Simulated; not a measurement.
# Cr2O4, r2SCAN: a self-consistent calculation at fixed positions

Program: an electronic-structure code (development build), plane waves with its own PAW datasets. The cell is a known structure type with other elements put in, at an estimated volume. It was generated, and needn't be a real material.

## Input

Lengths are in Å, energies in eV and positions fractional. Keys for the starting density, mixing and convergence are left out.

```yaml
crystal:
  lattice:
    - [4.53021381, 0.0, 0.0]
    - [0.0, 4.53021381, 0.0]
    - [0.0, 0.0, 2.97794364]
  atoms:
    - { symbol: Cr, position: [0.0, 0.0, 0.0], spin: 2.0 }
    - { symbol: Cr, position: [0.5, 0.5, 0.5], spin: 2.0 }
    - { symbol: O, position: [0.304, 0.304, 0.0] }
    - { symbol: O, position: [0.696, 0.696, 0.0] }
    - { symbol: O, position: [0.804, 0.196, 0.5] }
    - { symbol: O, position: [0.196, 0.804, 0.5] }
kpoints:
  mp_grid: { grid: [4, 4, 6], shift: [0.5, 0.5, 0.5] }
magnetization:
  spin_polarized: true
scf:
  occupations: { method: fermi_dirac }
hamiltonian:
  pseudopotentials: { kind: paw }
  xc: r2scan
basis:
  ecutwfc: 500
```

## Result

- Free energy: -9042.2316 eV per cell, -1507.0386 eV per atom (its zero depends on the PAW datasets)
- Energy extrapolated to zero smearing: -9042.2087 eV per cell
- Valence electrons: 52
- k-points at the start of the run: 9
- Spin: collinear
- Total spin moment of the cell: about 4.0 μB

Electrons near each atom are the smooth valence density's integral over a sphere (radii in Å: Cr 1.40, O 0.95). The spheres may overlap, only waves up to 11 Å⁻¹ are summed, and the values aren't ionic charges. The spin moments are the program's own, from other spheres that don't overlap.

| Atom | Electrons | Spin moment, μB |
|---|---|---|
| Cr 1 | 14.21 | 1.95 |
| Cr 2 | 14.21 | 1.95 |
| O 3 | 5.71 | -0.16 |
| O 4 | 5.71 | -0.16 |
| O 5 | 5.71 | -0.16 |
| O 6 | 5.71 | -0.16 |

Long-wave Fourier components of the smooth valence density, as its integral over the cell times exp(-iG·r), in electrons:

| h k l | d, Å | Re | Im |
|---|---|---|---|
| 1 1 0 | 3.203 | 21.1 | 0.00 |
| 1 -1 0 | 3.203 | 21.1 | 0.00 |
| 0 1 1 | 2.488 | 10.9 | 0.00 |
| 0 1 -1 | 2.488 | 10.9 | 0.00 |
| 1 0 1 | 2.488 | 10.9 | 0.00 |
| 1 0 -1 | 2.488 | 10.9 | 0.00 |
| 0 2 0 | 2.265 | 3.96 | 0.00 |
| 2 0 0 | 2.265 | 3.96 | 0.00 |
| 1 1 1 | 2.181 | -12.0 | 0.00 |
| 1 1 -1 | 2.181 | -12.0 | 0.00 |
| 1 -1 1 | 2.181 | 12.0 | 0.00 |
| 1 -1 -1 | 2.181 | 12.0 | 0.00 |
| 1 2 0 | 2.026 | 7.32 | 0.00 |
| 1 -2 0 | 2.026 | -7.32 | 0.00 |

This state isn't known to be the ground state.
